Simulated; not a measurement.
# AlSi, PBE0: a self-consistent calculation at fixed positions

Program: an electronic-structure code (development build), plane waves with its own PAW datasets. The cell is a known structure type with other elements put in, at an estimated volume, with no exact symmetry. It was generated, and needn't be a real material.

## Input

Lengths are in Å, energies in eV and positions fractional. Keys for the starting density, mixing and convergence are left out.

```yaml
crystal:
  lattice:
    - [-0.03045367, 2.60363326, 2.60253518]
    - [2.56943666, 0.01352578, 2.55855574]
    - [2.61925334, 2.6094705, -0.03629091]
  atoms:
    - { symbol: Al, position: [0.463453, 0.518539, 0.519481] }
    - { symbol: Si, position: [0.950244, 0.048423, 0.001764] }
kpoints:
  mp_grid: { grid: [4, 4, 4], shift: [0, 0, 0] }
magnetization:
  spin_polarized: false
scf:
  occupations: { method: fermi_dirac, width: 0.0225 }
hamiltonian:
  pseudopotentials: { kind: paw }
  xc: pbe0
basis:
  ecutwfc: 420
```

## Result

The hybrid ran on the mesh above. Its free energy and density were then corrected to a 6×6×6 mesh, by adding the change that a PBE run showed between the two meshes.

- Free energy: -1173.7297 eV per cell, -586.8648 eV per atom (its zero depends on the PAW datasets)
- Valence electrons: 7
- k-points at the start of the run: 36
- Spin: not polarised

Electrons near each atom are the smooth valence density's integral over a sphere (radii in Å: Al 1.40, Si 1.40). The spheres may overlap, only waves up to 11 Å⁻¹ are summed, and the values aren't ionic charges.

| Atom | Electrons |
|---|---|
| Al 1 | 2.13 |
| Si 2 | 3.31 |

Long-wave Fourier components of the smooth valence density, as its integral over the cell times exp(-iG·r), in electrons:

| h k l | d, Å | Re | Im |
|---|---|---|---|
| 0 0 1 | 3.040 | 0.60 | 0.07 |
| 1 0 0 | 3.031 | 0.56 | 0.24 |
| 1 1 1 | 2.985 | 0.59 | 0.00 |
| 0 1 0 | 2.964 | 0.53 | -0.28 |
| 0 1 1 | 2.609 | 0.72 | -0.22 |
| 1 0 1 | 2.600 | 0.71 | 0.18 |
| 1 1 0 | 2.598 | 0.74 | 0.03 |
| 1 0 -1 | 1.870 | -0.23 | -0.08 |
| 1 1 2 | 1.848 | -0.27 | 0.02 |
| 2 1 1 | 1.841 | -0.25 | -0.07 |
| 0 1 -1 | 1.835 | -0.26 | 0.03 |
| 1 -1 0 | 1.835 | -0.23 | -0.11 |
| 1 2 1 | 1.813 | -0.26 | 0.05 |
| 0 1 2 | 1.588 | -0.04 | 0.04 |

This state isn't known to be the ground state.
